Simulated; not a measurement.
# Nd3Tl, PBE: a self-consistent calculation at fixed positions

Program: an electronic-structure code (development build), plane waves with its own PAW datasets. The cell matches entry 1523454 of the Crystallography Open Database, at 1.046 times its volume per atom.

## Input

Lengths are in Å, energies in eV and positions fractional. Keys for the starting density, mixing and convergence are left out.

```yaml
crystal:
  lattice:
    - [4.99553578, 0.0, 0.0]
    - [0.0, 4.99553578, 0.0]
    - [0.0, 0.0, 4.99553578]
  atoms:
    - { symbol: Nd, position: [0.0, 0.5, 0.5] }
    - { symbol: Nd, position: [0.5, 0.0, 0.5] }
    - { symbol: Nd, position: [0.5, 0.5, 0.0] }
    - { symbol: Tl, position: [0.0, 0.0, 0.0] }
kpoints:
  mp_grid: { grid: [4, 4, 4], shift: [0.5, 0.5, 0.5] }
magnetization:
  spin_polarized: true
scf:
  occupations: { method: fermi_dirac }
hamiltonian:
  pseudopotentials: { kind: paw }
  xc: pbe
basis:
  ecutwfc: 420
```

## Result

- Free energy: -33438.0767 eV per cell, -8359.5192 eV per atom (its zero depends on the PAW datasets)
- Energy extrapolated to zero smearing: -33437.8985 eV per cell
- Valence electrons: 55
- k-points at the start of the run: 32 (the crystal's symmetry wasn't imposed)
- Spin: collinear
- Total spin moment of the cell: about 11.7 μB

Electrons near each atom are the smooth valence density's integral over a sphere (radii in Å: Nd 1.40, Tl 1.40). The spheres may overlap, only waves up to 11 Å⁻¹ are summed, and the values aren't ionic charges. The spin moments are the program's own, from other spheres that don't overlap.

| Atom | Electrons | Spin moment, μB |
|---|---|---|
| Nd 1 | 11.61 | 3.67 |
| Nd 2 | 11.61 | 3.67 |
| Nd 3 | 11.61 | 3.67 |
| Tl 4 | 11.37 | -0.07 |

Long-wave Fourier components of the smooth valence density, as its integral over the cell times exp(-iG·r), in electrons:

| h k l | d, Å | Re | Im |
|---|---|---|---|
| 0 0 1 | 4.995 | -0.08 | 0.00 |
| 0 1 0 | 4.995 | -0.08 | 0.00 |
| 1 0 0 | 4.995 | -0.08 | 0.00 |
| 0 1 1 | 3.532 | 0.32 | 0.00 |
| 0 1 -1 | 3.532 | 0.32 | 0.00 |
| 1 0 1 | 3.532 | 0.32 | 0.00 |
| 1 0 -1 | 3.532 | 0.32 | 0.00 |
| 1 1 0 | 3.532 | 0.32 | 0.00 |
| 1 -1 0 | 3.532 | 0.32 | 0.00 |
| 1 1 1 | 2.884 | 25.3 | 0.00 |
| 1 1 -1 | 2.884 | 25.3 | 0.00 |
| 1 -1 1 | 2.884 | 25.3 | 0.00 |
| 1 -1 -1 | 2.884 | 25.3 | 0.00 |
| 0 0 2 | 2.498 | 20.7 | 0.00 |

This state isn't known to be the ground state. An open f shell has many self-consistent states, and a run often ends in a higher one.
